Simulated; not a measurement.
# Pb2Ti2O6, r2SCAN: a self-consistent calculation at fixed positions

Program: an electronic-structure code (development build), plane waves with its own PAW datasets. The cell matches entry 9011192 of the Crystallography Open Database, at 1.014 times its volume per atom.

## Input

Lengths are in Å, energies in eV and positions fractional. Keys for the starting density, mixing and convergence are left out.

```yaml
crystal:
  lattice:
    - [7.84539897, 0.0, 0.0]
    - [0.0, 3.92269949, 0.0]
    - [0.0, 0.0, 4.17483715]
  atoms:
    - { symbol: Pb, position: [0.0, 0.0, 0.0] }
    - { symbol: Pb, position: [0.5, 0.0, 0.0] }
    - { symbol: Ti, position: [0.25, 0.5, 0.539] }
    - { symbol: Ti, position: [0.75, 0.5, 0.539] }
    - { symbol: O, position: [0.25, 0.5, 0.114] }
    - { symbol: O, position: [0.75, 0.5, 0.114] }
    - { symbol: O, position: [0.25, 0.0, 0.617] }
    - { symbol: O, position: [0.75, 0.0, 0.617] }
    - { symbol: O, position: [0.0, 0.5, 0.617] }
    - { symbol: O, position: [0.5, 0.5, 0.617] }
kpoints:
  mp_grid: { grid: [3, 5, 4], shift: [0.0, 0.0, 0.0] }
magnetization:
  spin_polarized: true
scf:
  occupations: { method: fermi_dirac }
hamiltonian:
  pseudopotentials: { kind: paw }
  xc: r2scan
basis:
  ecutwfc: 500
```

## Result

- Free energy: -32271.7638 eV per cell, -3227.1764 eV per atom (its zero depends on the PAW datasets)
- Energy extrapolated to zero smearing: -32271.7638 eV per cell
- Valence electrons: 88
- k-points at the start of the run: 18
- Spin: collinear, with every site's spin moment under 0.01 μB

Electrons near each atom are the smooth valence density's integral over a sphere (radii in Å: Pb 1.40, Ti 1.40, O 0.95). The spheres may overlap, only waves up to 11 Å⁻¹ are summed, and the values aren't ionic charges.

| Atom | Electrons |
|---|---|
| Pb 1 | 11.81 |
| Pb 2 | 11.81 |
| Ti 3 | 11.91 |
| Ti 4 | 11.91 |
| O 5 | 5.72 |
| O 6 | 5.72 |
| O 7 | 5.73 |
| O 8 | 5.73 |
| O 9 | 5.73 |
| O 10 | 5.73 |

Long-wave Fourier components of the smooth valence density, as its integral over the cell times exp(-iG·r), in electrons:

| h k l | d, Å | Re | Im |
|---|---|---|---|
| 0 0 1 | 4.175 | -5.38 | 11.3 |
| 0 1 0 | 3.923 | -8.65 | 0.00 |
| 2 0 0 | 3.923 | -8.65 | 0.00 |
| 0 1 1 | 2.859 | 20.9 | 2.40 |
| 0 1 -1 | 2.859 | 20.9 | -2.40 |
| 2 0 1 | 2.859 | 20.9 | 2.40 |
| 2 0 -1 | 2.859 | 20.9 | -2.40 |
| 2 1 0 | 2.774 | 18.5 | 0.00 |
| 2 -1 0 | 2.774 | 18.5 | 0.00 |
| 2 1 1 | 2.310 | 16.2 | -11.9 |
| 2 1 -1 | 2.310 | 16.2 | 11.9 |
| 2 -1 1 | 2.310 | 16.2 | -11.9 |
| 2 -1 -1 | 2.310 | 16.2 | 11.9 |
| 0 0 2 | 2.087 | 20.2 | -24.1 |

This state isn't known to be the ground state.
